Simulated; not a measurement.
# F4Cl4Sn4, PBE: a self-consistent calculation at fixed positions

Program: an electronic-structure code (development build), plane waves with its own PAW datasets. The cell is a slab in vacuum. It was generated, and needn't be a real material.

## Input

Lengths are in Å, energies in eV and positions fractional. Keys for the starting density, mixing and convergence are left out.

```yaml
crystal:
  lattice:
    - [4.137497, 0.0, 0.0]
    - [0.001383, -6.024993, 0.0]
    - [0.0, 0.0, 18.951753]
  atoms:
    - { symbol: F, position: [0.256134, 0.385319, 0.14823] }
    - { symbol: F, position: [0.784443, 0.104598, 0.416533] }
    - { symbol: F, position: [0.30632, 0.881178, 0.399654] }
    - { symbol: F, position: [0.781867, 0.605347, 0.12792] }
    - { symbol: Cl, position: [0.30994, 0.401356, 0.340537] }
    - { symbol: Cl, position: [0.753907, 0.09196, 0.053955] }
    - { symbol: Cl, position: [0.277427, 0.892956, 0.21368] }
    - { symbol: Cl, position: [0.823623, 0.590993, 0.490841] }
    - { symbol: Sn, position: [0.305151, 0.19757, 0.453071] }
    - { symbol: Sn, position: [0.754891, 0.298999, 0.186637] }
    - { symbol: Sn, position: [0.240537, 0.716834, 0.088434] }
    - { symbol: Sn, position: [0.777831, 0.763065, 0.357658] }
kpoints:
  mp_grid: { grid: [4, 3, 1], shift: [0.0, 0.0, 0.0] }
magnetization:
  spin_polarized: false
scf:
  occupations: { method: fermi_dirac }
  lower_state_search: "off"
hamiltonian:
  pseudopotentials: { kind: paw }
  xc: pbe
basis:
  ecutwfc: 420
```

## Result

- Free energy: -31656.0405 eV per cell, -2638.0034 eV per atom (its zero depends on the PAW datasets)
- Energy extrapolated to zero smearing: -31656.0405 eV per cell
- Valence electrons: 112
- k-points at the start of the run: 7
- Spin: not polarised

Electrons near each atom are the smooth valence density's integral over a sphere (radii in Å: F 0.96, Cl 1.28, Sn 1.40). The spheres may overlap, only waves up to 11 Å⁻¹ are summed, and the values aren't ionic charges.

| Atom | Electrons |
|---|---|
| F 1 | 6.73 |
| F 2 | 6.73 |
| F 3 | 6.73 |
| F 4 | 6.75 |
| Cl 5 | 6.26 |
| Cl 6 | 6.16 |
| Cl 7 | 6.20 |
| Cl 8 | 6.16 |
| Sn 9 | 12.12 |
| Sn 10 | 12.02 |
| Sn 11 | 12.01 |
| Sn 12 | 11.96 |

Long-wave Fourier components of the smooth valence density, as the integral over the cell of the density times exp(-iG·r), in electrons:

| h k l | d, Å | Re | Im |
|---|---|---|---|
| 0 0 1 | 18.952 | -9.98 | -67.9 |
| 0 0 2 | 9.476 | 11.0 | -2.28 |
| 0 0 3 | 6.317 | -18.8 | -43.8 |
| 0 1 0 | 6.025 | -1.48 | 1.24 |
| 0 1 1 | 5.742 | -7.71 | 8.10 |
| 0 1 -1 | 5.742 | -10.6 | 1.99 |
| 0 1 2 | 5.084 | 5.19 | 16.8 |
| 0 1 -2 | 5.084 | 8.03 | -16.0 |
| 0 0 4 | 4.738 | -26.0 | 16.8 |
| 0 1 3 | 4.360 | 18.4 | 11.1 |
| 0 1 -3 | 4.360 | 3.91 | 22.4 |
| 1 0 0 | 4.138 | -0.91 | 0.47 |
| 1 0 1 | 4.042 | 4.04 | 0.86 |
| 1 0 -1 | 4.042 | 1.40 | -1.26 |

This state isn't known to be the ground state.
